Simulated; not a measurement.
# CsO2Cu2, revPBE: a self-consistent calculation at fixed positions

Program: an electronic-structure code (development build), plane waves with its own PAW datasets. The cell is a crystal's, with a point defect. It was generated, and needn't be a real material.

## Input

Lengths are in Å, energies in eV and positions fractional. Keys for the starting density, mixing and convergence are left out.

```yaml
crystal:
  lattice:
    - [2.61995, 4.538215, -0.000538]
    - [-2.620565, 4.53857, -0.000592]
    - [5.6e-05, -0.000677, 5.432624]
  atoms:
    - { symbol: Cs, position: [0.998085, 0.994265, 0.491882] }
    - { symbol: O, position: [0.339257, 0.316847, 0.197572] }
    - { symbol: O, position: [0.657248, 0.680633, 0.800522] }
    - { symbol: Cu, position: [0.497267, 0.498795, 0.003607] }
    - { symbol: Cu, position: [0.995133, 0.509656, 0.993633] }
kpoints:
  mp_grid: { grid: [4, 4, 4], shift: [0.0, 0.0, 0.0] }
magnetization:
  spin_polarized: false
scf:
  occupations: { method: cold, width: 0.0336 }
  lower_state_search: "off"
hamiltonian:
  pseudopotentials: { kind: paw }
  xc: revpbe
basis:
  ecutwfc: 420
```

## Result

- Free energy: -20071.3343 eV per cell, -4014.2669 eV per atom (its zero depends on the PAW datasets)
- Energy extrapolated to zero smearing: -20071.3333 eV per cell
- Valence electrons: 59
- k-points at the start of the run: 36
- Spin: not polarised

Electrons near each atom are the smooth valence density's integral over a sphere (radii in Å: Cs 1.40, O 0.95, Cu 1.40). The spheres may overlap, only waves up to 11 Å⁻¹ are summed, and the values aren't ionic charges.

| Atom | Electrons |
|---|---|
| Cs 1 | 6.68 |
| O 2 | 5.53 |
| O 3 | 5.54 |
| Cu 4 | 18.77 |
| Cu 5 | 18.77 |

Long-wave Fourier components of the smooth valence density, as its integral over the cell times exp(-iG·r), in electrons:

| h k l | d, Å | Re | Im |
|---|---|---|---|
| 0 0 1 | 5.433 | 31.9 | 0.01 |
| 0 1 0 | 4.539 | -32.3 | 1.04 |
| 1 1 0 | 4.538 | -0.58 | 1.06 |
| 1 0 0 | 4.538 | -0.59 | 0.21 |
| 1 1 -1 | 3.483 | -13.4 | 1.70 |
| 0 1 -1 | 3.483 | -27.3 | 1.15 |
| 1 0 -1 | 3.483 | 2.23 | -0.58 |
| 0 1 1 | 3.483 | -44.3 | 0.08 |
| 1 0 1 | 3.483 | -13.4 | 0.76 |
| 1 1 1 | 3.482 | 2.23 | -0.35 |
| 0 0 2 | 2.716 | 23.3 | 0.64 |
| 1 2 0 | 2.620 | 9.93 | -1.28 |
| 1 -1 0 | 2.620 | 10.0 | -1.14 |
| 2 1 0 | 2.620 | -16.8 | -0.20 |

This state isn't known to be the ground state.
